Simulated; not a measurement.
# B3AsCu, r2SCAN: a self-consistent calculation at fixed positions

Program: an electronic-structure code (development build), plane waves with its own PAW datasets. The cell is a known structure type with other elements put in, then strained and with its atoms displaced. It was generated, and needn't be a real material.

## Input

Lengths are in Å, energies in eV and positions fractional. Keys for the starting density, mixing and convergence are left out.

```yaml
crystal:
  lattice:
    - [5.331259, 0.098199, -0.132593]
    - [2.645466, 5.228366, -0.013899]
    - [-2.671592, 1.218912, 4.32243]
  atoms:
    - { symbol: B, position: [0.363436, 0.187639, 0.977944] }
    - { symbol: As, position: [0.204886, 0.968617, 0.83828] }
    - { symbol: B, position: [0.017448, 0.774151, 0.566958] }
    - { symbol: B, position: [0.308945, 0.748168, 0.260368] }
    - { symbol: Cu, position: [0.205473, 0.447719, 0.324227] }
kpoints:
  mp_grid: { grid: [5, 4, 4], shift: [0.0, 0.5, 0.0] }
magnetization:
  spin_polarized: false
scf:
  occupations: { method: gaussian, width: 0.0412 }
  lower_state_search: "off"
hamiltonian:
  pseudopotentials: { kind: paw }
  xc: r2scan
basis:
  ecutwfc: 500
```

## Result

- Free energy: -11953.8550 eV per cell, -2390.7710 eV per atom (its zero depends on the PAW datasets)
- Energy extrapolated to zero smearing: -11953.8533 eV per cell
- Valence electrons: 43
- k-points at the start of the run: 40
- Spin: not polarised

Electrons near each atom are the smooth valence density's integral over a sphere (radii in Å: B 1.15, As 1.40, Cu 1.40). The spheres may overlap, only waves up to 11 Å⁻¹ are summed, and the values aren't ionic charges.

| Atom | Electrons |
|---|---|
| B 1 | 2.51 |
| As 2 | 14.54 |
| B 3 | 2.31 |
| B 4 | 2.13 |
| Cu 5 | 18.12 |

Long-wave Fourier components of the smooth valence density, as its integral over the cell times exp(-iG·r), in electrons:

| h k l | d, Å | Re | Im |
|---|---|---|---|
| 0 1 0 | 4.948 | -2.62 | -0.74 |
| 1 0 -1 | 4.388 | 2.46 | -0.39 |
| 1 1 0 | 4.362 | -3.40 | 4.77 |
| 0 0 1 | 4.242 | -0.98 | -5.28 |
| 1 1 -1 | 3.940 | -14.5 | -23.4 |
| 1 0 0 | 3.828 | 7.48 | -29.4 |
| 0 1 1 | 3.828 | 7.90 | 23.3 |
| 1 2 0 | 2.904 | 16.8 | -13.7 |
| 1 -1 -1 | 2.873 | -21.2 | -12.8 |
| 0 1 -1 | 2.833 | 16.3 | -19.4 |
| 2 1 -1 | 2.666 | -20.7 | 4.21 |
| 1 0 -2 | 2.610 | -21.5 | 7.24 |
| 1 1 1 | 2.566 | 20.6 | -0.17 |
| 1 2 -1 | 2.511 | -0.46 | 5.81 |

This state isn't known to be the ground state.
